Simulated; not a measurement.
# Pb3C6Se6, r2SCAN: a self-consistent calculation at fixed positions

Program: an electronic-structure code (development build), plane waves with its own PAW datasets. The cell is a known structure type with other elements put in, at an estimated volume. It was generated, and needn't be a real material.

## Input

Lengths are in Å, energies in eV and positions fractional. Keys for the starting density, mixing and convergence are left out.

```yaml
crystal:
  lattice:
    - [9.293445, 0.0, 0.0]
    - [-4.646717, 8.048358, 0.0]
    - [0.0, 0.0, 4.102813]
  atoms:
    - { symbol: Pb, position: [0.5, 0.5, 0.5] }
    - { symbol: Pb, position: [0.0, 0.5, 0.5] }
    - { symbol: Pb, position: [0.5, 0.0, 0.5] }
    - { symbol: C, position: [0.9108, 0.8216, 0.0] }
    - { symbol: C, position: [0.0892, 0.9108, 0.0] }
    - { symbol: C, position: [0.1784, 0.0892, 0.0] }
    - { symbol: C, position: [0.0892, 0.1784, 0.0] }
    - { symbol: C, position: [0.9108, 0.0892, 0.0] }
    - { symbol: C, position: [0.8216, 0.9108, 0.0] }
    - { symbol: Se, position: [0.79572, 0.59144, 0.0] }
    - { symbol: Se, position: [0.20428, 0.79572, 0.0] }
    - { symbol: Se, position: [0.40856, 0.20428, 0.0] }
    - { symbol: Se, position: [0.20428, 0.40856, 0.0] }
    - { symbol: Se, position: [0.79572, 0.20428, 0.0] }
    - { symbol: Se, position: [0.59144, 0.79572, 0.0] }
kpoints:
  mp_grid: { grid: [3, 3, 5], shift: [0.0, 0.0, 0.5] }
magnetization:
  spin_polarized: false
scf:
  occupations: { method: gaussian, width: 0.2261 }
  lower_state_search: "off"
hamiltonian:
  pseudopotentials: { kind: paw }
  xc: r2scan
basis:
  ecutwfc: 500
```

## Result

- Free energy: -70140.2757 eV per cell, -4676.0184 eV per atom (its zero depends on the PAW datasets)
- Energy extrapolated to zero smearing: -70140.2754 eV per cell
- Valence electrons: 162
- k-points at the start of the run: 9
- Spin: not polarised

Electrons near each atom are the smooth valence density's integral over a sphere (radii in Å: Pb 1.40, C 1.06, Se 1.40). The spheres may overlap, only waves up to 11 Å⁻¹ are summed, and the values aren't ionic charges.

| Atom | Electrons |
|---|---|
| Pb 1 | 11.85 |
| Pb 2 | 11.85 |
| Pb 3 | 11.85 |
| C 4 | 4.48 |
| C 5 | 4.48 |
| C 6 | 4.48 |
| C 7 | 4.48 |
| C 8 | 4.48 |
| C 9 | 4.48 |
| Se 10 | 15.32 |
| Se 11 | 15.32 |
| Se 12 | 15.32 |
| Se 13 | 15.32 |
| Se 14 | 15.32 |
| Se 15 | 15.32 |

Long-wave Fourier components of the smooth valence density, as its integral over the cell times exp(-iG·r), in electrons:

| h k l | d, Å | Re | Im |
|---|---|---|---|
| 1 0 0 | 8.048 | -5.04 | 0.00 |
| 1 -1 0 | 8.048 | -5.04 | 0.00 |
| 0 1 0 | 8.048 | -5.04 | 0.00 |
| 1 1 0 | 4.647 | -19.4 | 0.00 |
| 2 -1 0 | 4.647 | -19.4 | 0.00 |
| 1 -2 0 | 4.647 | -19.4 | 0.00 |
| 0 0 1 | 4.103 | 65.6 | 0.00 |
| 2 0 0 | 4.024 | -2.13 | 0.00 |
| 2 -2 0 | 4.024 | -2.13 | 0.00 |
| 0 2 0 | 4.024 | -2.13 | 0.00 |
| 1 0 1 | 3.655 | 13.7 | 0.00 |
| 1 0 -1 | 3.655 | 13.7 | 0.00 |
| 0 1 1 | 3.655 | 13.7 | 0.00 |
| 0 1 -1 | 3.655 | 13.7 | 0.00 |

This state isn't known to be the ground state.
